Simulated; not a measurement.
# NiF3, PBE: a self-consistent calculation at fixed positions

Program: an electronic-structure code (development build), plane waves with its own PAW datasets. The cell is a known structure type with other elements put in, at an estimated volume. It was generated, and needn't be a real material.

## Input

Lengths are in Å, energies in eV and positions fractional. Keys for the starting density, mixing and convergence are left out.

```yaml
crystal:
  lattice:
    - [3.78151879, 0.0, 0.0]
    - [0.0, 3.78151879, 0.0]
    - [0.0, 0.0, 3.78151879]
  atoms:
    - { symbol: Ni, position: [0.0, 0.0, 0.0], spin: 3.0 }
    - { symbol: F, position: [0.5, 0.0, 0.0] }
    - { symbol: F, position: [0.0, 0.5, 0.0] }
    - { symbol: F, position: [0.0, 0.0, 0.5] }
kpoints:
  mp_grid: { grid: [5, 5, 5], shift: [0.0, 0.0, 0.0] }
magnetization:
  spin_polarized: true
scf:
  occupations: { method: fermi_dirac }
hamiltonian:
  pseudopotentials: { kind: paw }
  xc: pbe
basis:
  ecutwfc: 420
```

## Result

- Free energy: -8262.5161 eV per cell, -2065.6290 eV per atom (its zero depends on the PAW datasets)
- Energy extrapolated to zero smearing: -8262.4759 eV per cell
- Valence electrons: 39
- k-points at the start of the run: 10
- Spin: collinear, with every site's spin moment under 0.01 μB

Electrons near each atom are the smooth valence density's integral over a sphere (radii in Å: Ni 1.38, F 0.96). The spheres may overlap, only waves up to 11 Å⁻¹ are summed, and the values aren't ionic charges.

| Atom | Electrons |
|---|---|
| Ni 1 | 18.29 |
| F 2 | 6.67 |
| F 3 | 6.67 |
| F 4 | 6.67 |

Long-wave Fourier components of the smooth valence density, as the integral over the cell of the density times exp(-iG·r), in electrons:

| h k l | d, Å | Re | Im |
|---|---|---|---|
| 0 0 1 | 3.781 | 20.4 | 0.00 |
| 0 1 0 | 3.781 | 20.4 | 0.00 |
| 1 0 0 | 3.781 | 20.4 | 0.00 |
| 0 1 1 | 2.674 | 7.46 | 0.00 |
| 0 1 -1 | 2.674 | 7.46 | 0.00 |
| 1 0 1 | 2.674 | 7.46 | 0.00 |
| 1 0 -1 | 2.674 | 7.46 | 0.00 |
| 1 1 0 | 2.674 | 7.46 | 0.00 |
| 1 -1 0 | 2.674 | 7.46 | 0.00 |
| 1 1 1 | 2.183 | -1.81 | 0.00 |
| 1 1 -1 | 2.183 | -1.81 | 0.00 |
| 1 -1 1 | 2.183 | -1.81 | 0.00 |
| 1 -1 -1 | 2.183 | -1.81 | 0.00 |
| 0 0 2 | 1.891 | 21.1 | 0.00 |

This state isn't known to be the ground state.
